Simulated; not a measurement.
# Co4Mo2B8, a composed functional: a self-consistent calculation at fixed positions

Program: an electronic-structure code (development build), plane waves with its own PAW datasets. The cell is a slab in vacuum. It was generated, and needn't be a real material.

## Input

Lengths are in Å, energies in eV and positions fractional. Keys for the starting density, mixing and convergence are left out.

```yaml
crystal:
  lattice:
    - [3.005292, 0.0, 0.0]
    - [0.021785, -2.959616, 0.0]
    - [0.0, 0.0, 28.64899133]
  atoms:
    - { symbol: Co, position: [0.891968, 0.909029, 0.40456488] }
    - { symbol: Co, position: [0.44883, 0.440667, 0.6267321] }
    - { symbol: Co, position: [0.469667, 0.383984, 0.45422788] }
    - { symbol: Co, position: [0.921821, 0.932456, 0.67833496] }
    - { symbol: Mo, position: [0.011821, 0.337335, 0.32399733] }
    - { symbol: Mo, position: [0.440402, 0.884847, 0.53962995] }
    - { symbol: B, position: [0.976011, 0.956359, 0.48952843] }
    - { symbol: B, position: [0.446472, 0.40171, 0.70330544] }
    - { symbol: B, position: [0.407533, 0.436138, 0.37973842] }
    - { symbol: B, position: [0.933991, 0.947242, 0.59414764] }
    - { symbol: B, position: [0.423905, 0.952527, 0.29669456] }
    - { symbol: B, position: [0.918786, 0.42803, 0.51815036] }
    - { symbol: B, position: [0.408309, 0.92122, 0.34764073] }
    - { symbol: B, position: [0.935007, 0.349087, 0.56975754] }
kpoints:
  mp_grid: { grid: [6, 6, 1], shift: [0.5, 0.0, 0.0] }
magnetization:
  spin_polarized: false
scf:
  occupations: { method: fermi_dirac }
  lower_state_search: "off"
hamiltonian:
  pseudopotentials: { kind: paw }
  xc:
    exchange: { pbe: { weight: 1.0, kappa: 0.629, mu: 0.1579 } }
    correlation: pbesol
efield:
  axis: 3
  dipole_correction: true
  amplitude: 0.128
basis:
  ecutwfc: 420
```

## Result

- Free energy: -31484.4098 eV per cell, -2248.8864 eV per atom (its zero depends on the PAW datasets)
- Energy extrapolated to zero smearing: -31484.2308 eV per cell
- Valence electrons: 120
- k-points at the start of the run: 18
- Spin: not polarised

Electrons near each atom are the smooth valence density's integral over a sphere (radii in Å: Co 1.39, Mo 1.40, B 1.15). The spheres may overlap, only waves up to 11 Å⁻¹ are summed, and the values aren't ionic charges.

| Atom | Electrons |
|---|---|
| Co 1 | 17.25 |
| Co 2 | 17.10 |
| Co 3 | 17.07 |
| Co 4 | 16.85 |
| Mo 5 | 13.90 |
| Mo 6 | 13.88 |
| B 7 | 3.57 |
| B 8 | 2.45 |
| B 9 | 3.53 |
| B 10 | 3.71 |
| B 11 | 3.61 |
| B 12 | 4.19 |
| B 13 | 4.37 |
| B 14 | 4.30 |

Long-wave Fourier components of the smooth valence density, as its integral over the cell times exp(-iG·r), in electrons:

| h k l | d, Å | Re | Im |
|---|---|---|---|
| 0 0 1 | 28.649 | -85.8 | 2.57 |
| 0 0 2 | 14.325 | 16.2 | -0.31 |
| 0 0 3 | 9.550 | 27.5 | -6.72 |
| 0 0 4 | 7.162 | -21.8 | 13.1 |
| 0 0 5 | 5.730 | -4.13 | -13.0 |
| 0 0 6 | 4.775 | 11.9 | 5.61 |
| 0 0 7 | 4.093 | 3.10 | 4.28 |
| 0 0 8 | 3.581 | -17.3 | -10.9 |
| 0 0 9 | 3.183 | 13.7 | 12.2 |
| 1 0 0 | 3.005 | -2.38 | 3.43 |
| 1 0 1 | 2.989 | 7.41 | -7.69 |
| 1 0 -1 | 2.989 | 8.87 | 4.46 |
| 0 1 0 | 2.960 | 3.68 | -3.76 |
| 0 1 1 | 2.944 | -6.09 | 3.85 |

This state isn't known to be the ground state.
